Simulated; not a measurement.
# Cl8Dy4, a composed functional: a self-consistent calculation at fixed positions

Program: an electronic-structure code (development build), plane waves with its own PAW datasets. The cell is a known structure type with other elements put in, then strained and with its atoms displaced. It was generated, and needn't be a real material.

## Input

Lengths are in Å, energies in eV and positions fractional. Keys for the starting density, mixing and convergence are left out.

```yaml
crystal:
  lattice:
    - [0.221443, 5.226731, 5.22569]
    - [5.497228, -0.051587, 5.498721]
    - [5.62459, 5.627124, -0.17895]
  atoms:
    - { symbol: Cl, position: [0.607799, 0.631542, 0.626452] }
    - { symbol: Cl, position: [0.127148, 0.62974, 0.60573] }
    - { symbol: Cl, position: [0.633964, 0.617853, 0.111003] }
    - { symbol: Cl, position: [0.623238, 0.123177, 0.622903] }
    - { symbol: Dy, position: [0.355776, 0.338114, 0.368033] }
    - { symbol: Dy, position: [0.907676, 0.36166, 0.350237] }
    - { symbol: Dy, position: [0.376876, 0.364106, 0.914447] }
    - { symbol: Dy, position: [0.363588, 0.944667, 0.345332] }
    - { symbol: Cl, position: [0.115164, 0.093743, 0.114983] }
    - { symbol: Cl, position: [0.673051, 0.11393, 0.09627] }
    - { symbol: Cl, position: [0.092822, 0.104712, 0.671348] }
    - { symbol: Cl, position: [0.112814, 0.656524, 0.10658] }
kpoints:
  mp_grid: { grid: [3, 3, 3], shift: [0.5, 0.0, 0.5] }
magnetization:
  spin_polarized: false
scf:
  occupations: { method: fermi_dirac }
  lower_state_search: standard
hamiltonian:
  pseudopotentials: { kind: paw }
  xc: { exchange: r2scan, correlation: pbe }
basis:
  ecutwfc: 500
```

## Result

- Free energy: -51145.1770 eV per cell, -4262.0981 eV per atom (its zero depends on the PAW datasets)
- Energy extrapolated to zero smearing: -51144.5494 eV per cell
- Valence electrons: 136
- k-points at the start of the run: 14
- Spin: not polarised

Electrons near each atom are the smooth valence density's integral over a sphere (radii in Å: Cl 1.28, Dy 1.40). The spheres may overlap, only waves up to 11 Å⁻¹ are summed, and the values aren't ionic charges.

| Atom | Electrons |
|---|---|
| Cl 1 | 6.27 |
| Cl 2 | 6.24 |
| Cl 3 | 6.24 |
| Cl 4 | 6.26 |
| Dy 5 | 17.85 |
| Dy 6 | 17.84 |
| Dy 7 | 17.84 |
| Dy 8 | 17.88 |
| Cl 9 | 6.28 |
| Cl 10 | 6.35 |
| Cl 11 | 6.28 |
| Cl 12 | 6.30 |

Long-wave Fourier components of the smooth valence density, as the integral over the cell of the density times exp(-iG·r), in electrons:

| h k l | d, Å | Re | Im |
|---|---|---|---|
| 0 0 1 | 6.562 | -14.4 | -30.2 |
| 0 1 0 | 6.362 | -12.9 | -32.7 |
| 1 1 1 | 6.282 | -14.1 | 32.3 |
| 1 0 0 | 5.949 | -17.3 | -27.1 |
| 0 1 1 | 5.441 | -12.4 | -0.04 |
| 1 1 0 | 5.437 | -9.25 | 0.44 |
| 1 0 1 | 5.430 | -9.54 | -0.08 |
| 0 1 -1 | 4.013 | 4.17 | 4.80 |
| 1 1 2 | 3.975 | 3.35 | 3.63 |
| 1 2 1 | 3.887 | 6.35 | -0.21 |
| 1 0 -1 | 3.806 | 2.67 | 2.78 |
| 1 -1 0 | 3.724 | 3.01 | -5.46 |
| 2 1 1 | 3.691 | 2.61 | -8.64 |
| 1 0 2 | 3.410 | 18.0 | -16.0 |

This state isn't known to be the ground state. Spin polarisation was switched off, and a magnetic state may lie much lower.
